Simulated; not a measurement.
# Si6N8, r2SCAN: a self-consistent calculation at fixed positions

Program: an electronic-structure code (development build), plane waves with its own PAW datasets. The cell is strained, with displaced atoms. It was generated, and needn't be a real material.

## Input

Lengths are in Å, energies in eV and positions fractional. Keys for the starting density, mixing and convergence are left out.

```yaml
crystal:
  lattice:
    - [3.772726, 6.286169, -0.172748]
    - [-3.920811, 6.371666, -0.124852]
    - [-0.018305, -0.065667, 2.884717]
  atoms:
    - { symbol: Si, position: [0.762053, 0.408323, 0.24043] }
    - { symbol: Si, position: [0.593796, 0.179631, 0.750959] }
    - { symbol: Si, position: [0.824791, 0.764495, 0.26584] }
    - { symbol: Si, position: [0.226774, 0.606742, 0.780159] }
    - { symbol: Si, position: [0.396212, 0.832487, 0.249783] }
    - { symbol: Si, position: [0.16737, 0.229216, 0.725158] }
    - { symbol: "N", position: [0.022645, 0.308957, 0.258728] }
    - { symbol: "N", position: [0.708624, 0.332768, 0.761256] }
    - { symbol: "N", position: [0.662778, 0.034697, 0.271629] }
    - { symbol: "N", position: [0.966232, 0.709121, 0.792653] }
    - { symbol: "N", position: [0.306951, 0.672917, 0.290303] }
    - { symbol: "N", position: [0.334231, 0.962644, 0.773495] }
    - { symbol: "N", position: [0.668385, 0.655568, 0.26626] }
    - { symbol: "N", position: [0.328651, 0.324162, 0.737083] }
kpoints:
  mp_grid: { grid: [3, 3, 6], shift: [0.0, 0.5, 0.5] }
magnetization:
  spin_polarized: false
scf:
  occupations: { method: gaussian, width: 0.1202 }
  lower_state_search: "off"
hamiltonian:
  pseudopotentials: { kind: paw }
  xc: r2scan
basis:
  ecutwfc: 500
```

## Result

- Free energy: -6928.5760 eV per cell, -494.8983 eV per atom (its zero depends on the PAW datasets)
- Energy extrapolated to zero smearing: -6928.5760 eV per cell
- Valence electrons: 64
- k-points at the start of the run: 27
- Spin: not polarised

Electrons near each atom are the smooth valence density's integral over a sphere (radii in Å: Si 1.40, N 1.02). The spheres may overlap, only waves up to 11 Å⁻¹ are summed, and the values aren't ionic charges.

| Atom | Electrons |
|---|---|
| Si 1 | 6.53 |
| Si 2 | 5.80 |
| Si 3 | 5.75 |
| Si 4 | 5.52 |
| Si 5 | 6.20 |
| Si 6 | 5.93 |
| N 7 | 5.45 |
| N 8 | 5.55 |
| N 9 | 5.34 |
| N 10 | 5.45 |
| N 11 | 5.52 |
| N 12 | 5.43 |
| N 13 | 5.46 |
| N 14 | 5.38 |

Long-wave Fourier components of the smooth valence density, as its integral over the cell times exp(-iG·r), in electrons:

| h k l | d, Å | Re | Im |
|---|---|---|---|
| 0 1 0 | 6.640 | -4.42 | 0.10 |
| 1 0 0 | 6.505 | -4.30 | 0.37 |
| 1 1 0 | 6.323 | -4.04 | -1.18 |
| 1 -1 0 | 3.846 | -6.20 | -0.73 |
| 1 2 0 | 3.733 | -5.16 | 2.00 |
| 2 1 0 | 3.661 | -4.97 | 0.44 |
| 0 2 0 | 3.320 | -10.1 | 0.45 |
| 2 0 0 | 3.252 | -9.48 | 0.80 |
| 2 2 0 | 3.161 | -9.22 | -1.39 |
| 0 0 1 | 2.882 | -0.47 | -0.05 |
| 1 0 -1 | 2.670 | -4.47 | 0.06 |
| 1 1 -1 | 2.670 | 5.16 | 0.11 |
| 0 1 -1 | 2.656 | -5.01 | -0.26 |
| 0 1 1 | 2.632 | 5.52 | 0.95 |

This state isn't known to be the ground state.
